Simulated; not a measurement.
# Ag3BO3, PBE0: a self-consistent calculation at fixed positions

Program: an electronic-structure code (development build), plane waves with its own PAW datasets. The cell matches entry 1509905 of the Crystallography Open Database, at 1.015 times its volume per atom.

## Input

Lengths are in Å, energies in eV and positions fractional. Keys for the starting density, mixing and convergence are left out.

```yaml
crystal:
  lattice:
    - [4.961735, 2.86466, 1.132761]
    - [-4.961735, 2.86466, 1.132761]
    - [0.0, -5.729319, 1.132761]
  atoms:
    - { symbol: Ag, position: [0.5005, 0.4995, 0.0] }
    - { symbol: Ag, position: [0.0, 0.5005, 0.4995] }
    - { symbol: Ag, position: [0.4995, 0.0, 0.5005] }
    - { symbol: B, position: [0.0, 0.0, 0.0] }
    - { symbol: O, position: [0.862, 0.138, 0.0] }
    - { symbol: O, position: [0.0, 0.862, 0.138] }
    - { symbol: O, position: [0.138, 0.0, 0.862] }
kpoints:
  mp_grid: { grid: [3, 3, 3], shift: [0, 0, 0] }
magnetization:
  spin_polarized: false
scf:
  occupations: { method: fermi_dirac }
hamiltonian:
  pseudopotentials: { kind: paw }
  xc: pbe0
basis:
  ecutwfc: 420
```

## Result

The hybrid ran on the mesh above. Its free energy and density were then corrected to a 6×6×6 mesh, by adding the change that a PBE run showed between the two meshes.

- Free energy: -24636.0578 eV per cell, -3519.4368 eV per atom (its zero depends on the PAW datasets)
- Valence electrons: 78
- k-points at the start of the run: 6
- Spin: not polarised

Electrons near each atom are the smooth valence density's integral over a sphere (radii in Å: Ag 1.40, B 1.15, O 0.95). The spheres may overlap, only waves up to 11 Å⁻¹ are summed, and the values aren't ionic charges.

| Atom | Electrons |
|---|---|
| Ag 1 | 18.03 |
| Ag 2 | 18.03 |
| Ag 3 | 18.03 |
| B 4 | 5.42 |
| O 5 | 5.88 |
| O 6 | 5.88 |
| O 7 | 5.88 |

Long-wave Fourier components of the smooth valence density, as its integral over the cell times exp(-iG·r), in electrons:

| h k l | d, Å | Re | Im |
|---|---|---|---|
| 0 1 -1 | 4.962 | -7.87 | -3.14 |
| 1 0 -1 | 4.962 | -7.87 | 3.14 |
| 1 -1 0 | 4.962 | -7.87 | -3.14 |
| 0 0 1 | 3.160 | -1.15 | 0.00 |
| 0 1 0 | 3.160 | -1.15 | 0.00 |
| 1 0 0 | 3.160 | -1.15 | 0.00 |
| 1 1 -2 | 2.865 | -14.4 | 0.00 |
| 1 -2 1 | 2.865 | -14.4 | 0.00 |
| 2 -1 -1 | 2.865 | -14.4 | 0.00 |
| 1 1 -1 | 2.666 | 38.4 | 0.00 |
| 1 -1 1 | 2.666 | 38.4 | 0.00 |
| 1 -1 -1 | 2.666 | 38.4 | 0.00 |
| 0 2 -2 | 2.481 | 28.3 | -8.95 |
| 2 0 -2 | 2.481 | 28.3 | 8.95 |

This state isn't known to be the ground state.
